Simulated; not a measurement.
# Sn8Ru2Li2Ga, r2SCAN: a self-consistent calculation at fixed positions

Program: an electronic-structure code (development build), plane waves with its own PAW datasets. The cell is a crystal's, with a point defect. It was generated, and needn't be a real material.

## Input

Lengths are in Å, energies in eV and positions fractional. Keys for the starting density, mixing and convergence are left out.

```yaml
crystal:
  lattice:
    - [0.015838, 6.954782, 0.115433]
    - [6.893439, 0.015838, -0.189232]
    - [3.614135, 3.388015, -5.894875]
  atoms:
    - { symbol: Sn, position: [0.702393, 0.521618, 0.273565] }
    - { symbol: Sn, position: [0.51858, 0.018432, 0.276442] }
    - { symbol: Sn, position: [0.0148, 0.198809, 0.287158] }
    - { symbol: Sn, position: [0.202745, 0.694354, 0.278434] }
    - { symbol: Sn, position: [0.800664, 0.295225, 0.72249] }
    - { symbol: Sn, position: [0.983741, 0.795127, 0.721455] }
    - { symbol: Sn, position: [0.486247, 0.981812, 0.706237] }
    - { symbol: Sn, position: [0.286803, 0.475428, 0.721555] }
    - { symbol: Ru, position: [0.258067, 0.261236, 0.494545] }
    - { symbol: Ru, position: [0.765063, 0.766107, 0.493159] }
    - { symbol: Li, position: [0.002745, 0.004191, 0.992309] }
    - { symbol: Li, position: [0.482159, 0.499957, 0.009647] }
    - { symbol: Ga, position: [0.617121, 0.895074, 0.993634] }
kpoints:
  mp_grid: { grid: [3, 3, 3], shift: [0.5, 0.5, 0.0] }
magnetization:
  spin_polarized: false
scf:
  occupations: { method: methfessel_paxton, width: 0.0189 }
  lower_state_search: "off"
hamiltonian:
  pseudopotentials: { kind: paw }
  xc: r2scan
basis:
  ecutwfc: 500
```

## Result

- Free energy: -64290.7925 eV per cell, -4945.4456 eV per atom (its zero depends on the PAW datasets)
- Energy extrapolated to zero smearing: -64290.7925 eV per cell
- Valence electrons: 163
- k-points at the start of the run: 14
- Spin: not polarised

Electrons near each atom are the smooth valence density's integral over a sphere (radii in Å: Sn 1.40, Ru 1.40, Li 1.40, Ga 1.40). The spheres may overlap, only waves up to 11 Å⁻¹ are summed, and the values aren't ionic charges.

| Atom | Electrons |
|---|---|
| Sn 1 | 12.23 |
| Sn 2 | 12.29 |
| Sn 3 | 12.21 |
| Sn 4 | 12.30 |
| Sn 5 | 12.33 |
| Sn 6 | 12.23 |
| Sn 7 | 12.30 |
| Sn 8 | 12.17 |
| Ru 9 | 15.03 |
| Ru 10 | 14.99 |
| Li 11 | 2.68 |
| Li 12 | 2.67 |
| Ga 13 | 12.56 |

Long-wave Fourier components of the smooth valence density, as its integral over the cell times exp(-iG·r), in electrons:

| h k l | d, Å | Re | Im |
|---|---|---|---|
| 0 1 1 | 6.081 | 7.88 | 8.38 |
| 1 0 0 | 6.066 | -7.01 | 7.64 |
| 1 0 1 | 5.890 | -8.92 | 9.35 |
| 0 0 1 | 5.849 | -29.3 | -0.85 |
| 0 1 0 | 5.797 | 9.32 | 6.67 |
| 1 1 1 | 4.907 | -5.56 | -3.29 |
| 1 -1 0 | 4.878 | 2.30 | 13.0 |
| 1 -1 -1 | 3.866 | -15.7 | 10.5 |
| 1 1 2 | 3.788 | -24.6 | 3.25 |
| 1 1 0 | 3.731 | -25.6 | 5.42 |
| 1 -1 1 | 3.636 | -16.1 | 7.44 |
| 2 0 1 | 3.476 | -1.79 | -12.2 |
| 0 1 2 | 3.476 | 9.63 | 5.85 |
| 1 0 -1 | 3.450 | -7.79 | 5.77 |

This state isn't known to be the ground state.
